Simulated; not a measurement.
# Te2Rb4O6, r2SCAN with spin-orbit coupling: a self-consistent calculation at fixed positions

Program: an electronic-structure code (development build), plane waves with its own PAW datasets. The cell is strained, with displaced atoms. It was generated, and needn't be a real material.

## Input

Lengths are in Å, energies in eV and positions fractional. Keys for the starting density, mixing and convergence are left out.

```yaml
crystal:
  lattice:
    - [-0.029888, 6.549462, -0.076011]
    - [5.748752, -3.300653, 0.052248]
    - [-0.018981, 0.087859, -7.604644]
  atoms:
    - { symbol: Te, position: [0.343572, 0.689383, 0.655945] }
    - { symbol: Te, position: [0.655363, 0.339569, 0.35753] }
    - { symbol: Rb, position: [0.67031, 0.329094, 0.866505] }
    - { symbol: Rb, position: [0.298017, 0.654472, 0.126015] }
    - { symbol: O, position: [0.765887, 0.542297, 0.522955] }
    - { symbol: O, position: [0.247714, 0.471393, 0.453648] }
    - { symbol: Rb, position: [0.9765, 0.001957, 0.480488] }
    - { symbol: Rb, position: [0.9901, 0.988277, 0.999011] }
    - { symbol: O, position: [0.169872, 0.819588, 0.780599] }
    - { symbol: O, position: [0.392448, 0.198459, 0.233641] }
    - { symbol: O, position: [0.808612, 0.204749, 0.229544] }
    - { symbol: O, position: [0.611485, 0.808806, 0.783906] }
kpoints:
  mp_grid: { grid: [3, 3, 3], shift: [0.5, 0.5, 0.0] }
magnetization:
  noncollinear: true
  spin_orbit: true
scf:
  occupations: { method: fermi_dirac }
hamiltonian:
  pseudopotentials: { kind: paw_fr }
  xc: r2scan
basis:
  ecutwfc: 500
```

## Result

- Free energy: -30469.3721 eV per cell, -2539.1143 eV per atom (its zero depends on the PAW datasets)
- Energy extrapolated to zero smearing: -30469.2533 eV per cell
- Valence electrons: 104
- k-points at the start of the run: 14
- Spin: spinor wavefunctions, with every site's spin moment under 0.01 μB

Electrons near each atom are the smooth valence density's integral over a sphere (radii in Å: Te 1.40, Rb 1.40, O 0.95). The spheres may overlap, only waves up to 11 Å⁻¹ are summed, and the values aren't ionic charges.

| Atom | Electrons |
|---|---|
| Te 1 | 14.64 |
| Te 2 | 15.40 |
| Rb 3 | 7.45 |
| Rb 4 | 7.46 |
| O 5 | 5.81 |
| O 6 | 5.59 |
| Rb 7 | 7.50 |
| Rb 8 | 7.50 |
| O 9 | 5.64 |
| O 10 | 5.76 |
| O 11 | 5.67 |
| O 12 | 5.73 |

Long-wave Fourier components of the smooth valence density, as its integral over the cell times exp(-iG·r), in electrons:

| h k l | d, Å | Re | Im |
|---|---|---|---|
| 0 0 1 | 7.603 | -14.2 | -0.89 |
| 0 1 0 | 5.734 | -8.43 | 1.30 |
| 1 -1 0 | 5.708 | -9.34 | -1.56 |
| 1 0 0 | 5.664 | -9.65 | 1.13 |
| 1 -1 1 | 4.615 | -9.97 | -1.01 |
| 0 1 -1 | 4.588 | 44.4 | -1.65 |
| 1 0 1 | 4.581 | 12.2 | -2.67 |
| 0 1 1 | 4.567 | -16.8 | 3.55 |
| 1 -1 -1 | 4.516 | 9.17 | 1.97 |
| 1 0 -1 | 4.504 | -5.03 | -0.60 |
| 0 0 2 | 3.801 | -6.84 | 4.93 |
| 1 -2 0 | 3.314 | 35.5 | 2.19 |
| 1 1 0 | 3.288 | 36.5 | 1.42 |
| 2 -1 0 | 3.274 | 30.2 | 2.64 |

A later search on this cell and these settings reached a state 29 meV per atom lower, so the state above isn't the ground state.
